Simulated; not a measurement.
# Pd4As4S4P, r2SCAN +U: a self-consistent calculation at fixed positions

Program: an electronic-structure code (development build), plane waves with its own PAW datasets. The cell is a crystal's, with a point defect. It was generated, and needn't be a real material.

## Input

Lengths are in Å, energies in eV and positions fractional. Keys for the starting density, mixing and convergence are left out.

```yaml
crystal:
  lattice:
    - [6.138941, -0.039712, -0.185936]
    - [-0.039712, 6.120063, -0.024374]
    - [-0.185936, -0.024374, 6.320454]
  atoms:
    - { symbol: Pd, position: [0.004202, 0.002594, 0.985082] }
    - { symbol: Pd, position: [0.522784, 0.023543, 0.490538] }
    - { symbol: Pd, position: [0.490735, 0.496148, 0.979183] }
    - { symbol: Pd, position: [0.015189, 0.491699, 0.498198] }
    - { symbol: As, position: [0.575889, 0.620723, 0.632562] }
    - { symbol: As, position: [0.886457, 0.386957, 0.100138] }
    - { symbol: As, position: [0.120529, 0.873996, 0.392939] }
    - { symbol: As, position: [0.412868, 0.084516, 0.882351] }
    - { symbol: S, position: [0.400556, 0.393136, 0.396738] }
    - { symbol: S, position: [0.13963, 0.5853, 0.890008] }
    - { symbol: S, position: [0.867554, 0.112144, 0.624705] }
    - { symbol: S, position: [0.621173, 0.900499, 0.116274] }
    - { symbol: P, position: [0.160891, 0.234663, 0.609714] }
kpoints:
  mp_grid: { grid: [3, 3, 3], shift: [0.5, 0.0, 0.0] }
magnetization:
  spin_polarized: false
scf:
  occupations: { method: fermi_dirac }
  lower_state_search: "off"
hamiltonian:
  pseudopotentials: { kind: paw }
  xc: r2scan
  hubbard:
    projectors: all-electron-ortho-atomic
    sites: [{ species: Pd, l: d, u_eff: 0.96 }]
basis:
  ecutwfc: 500
```

## Result

- Free energy: -51780.6282 eV per cell, -3983.1252 eV per atom (its zero depends on the PAW datasets)
- Energy extrapolated to zero smearing: -51780.5351 eV per cell
- Valence electrons: 161
- k-points at the start of the run: 14
- Spin: not polarised

Electrons near each atom are the smooth valence density's integral over a sphere (radii in Å: Pd 1.40, As 1.40, S 1.32, P 1.39). The spheres may overlap, only waves up to 11 Å⁻¹ are summed, and the values aren't ionic charges.

| Atom | Electrons |
|---|---|
| Pd 1 | 17.25 |
| Pd 2 | 17.49 |
| Pd 3 | 17.46 |
| Pd 4 | 17.80 |
| As 5 | 14.05 |
| As 6 | 13.91 |
| As 7 | 13.90 |
| As 8 | 14.17 |
| S 9 | 5.49 |
| S 10 | 5.38 |
| S 11 | 5.75 |
| S 12 | 5.35 |
| P 13 | 6.12 |

Eigenvalues of the Hubbard occupation matrices (for one spin):

- Pd 1 4d: 0.82 0.84 0.97 0.98 0.98
- Pd 2 4d: 0.85 0.85 0.96 0.97 0.97
- Pd 3 4d: 0.80 0.85 0.96 0.97 0.98
- Pd 4 4d: 0.83 0.91 0.93 0.95 0.98

Long-wave Fourier components of the smooth valence density, as its integral over the cell times exp(-iG·r), in electrons:

| h k l | d, Å | Re | Im |
|---|---|---|---|
| 0 0 1 | 6.312 | -1.78 | 8.02 |
| 1 0 0 | 6.130 | -2.38 | -4.74 |
| 0 1 0 | 6.120 | 1.00 | -5.30 |
| 1 0 -1 | 4.535 | -2.55 | 21.4 |
| 0 1 -1 | 4.412 | -1.49 | -10.7 |
| 0 1 1 | 4.375 | 0.83 | -12.3 |
| 1 -1 0 | 4.360 | -3.43 | -6.59 |
| 1 1 0 | 4.303 | 0.78 | -10.8 |
| 1 0 1 | 4.272 | 1.19 | -13.2 |
| 1 -1 -1 | 3.650 | 29.3 | -14.5 |
| 1 1 -1 | 3.637 | 24.4 | -0.51 |
| 1 -1 1 | 3.528 | 20.6 | 10.4 |
| 1 1 1 | 3.478 | 28.8 | -9.27 |
| 0 0 2 | 3.156 | 55.0 | 5.26 |

This state isn't known to be the ground state.
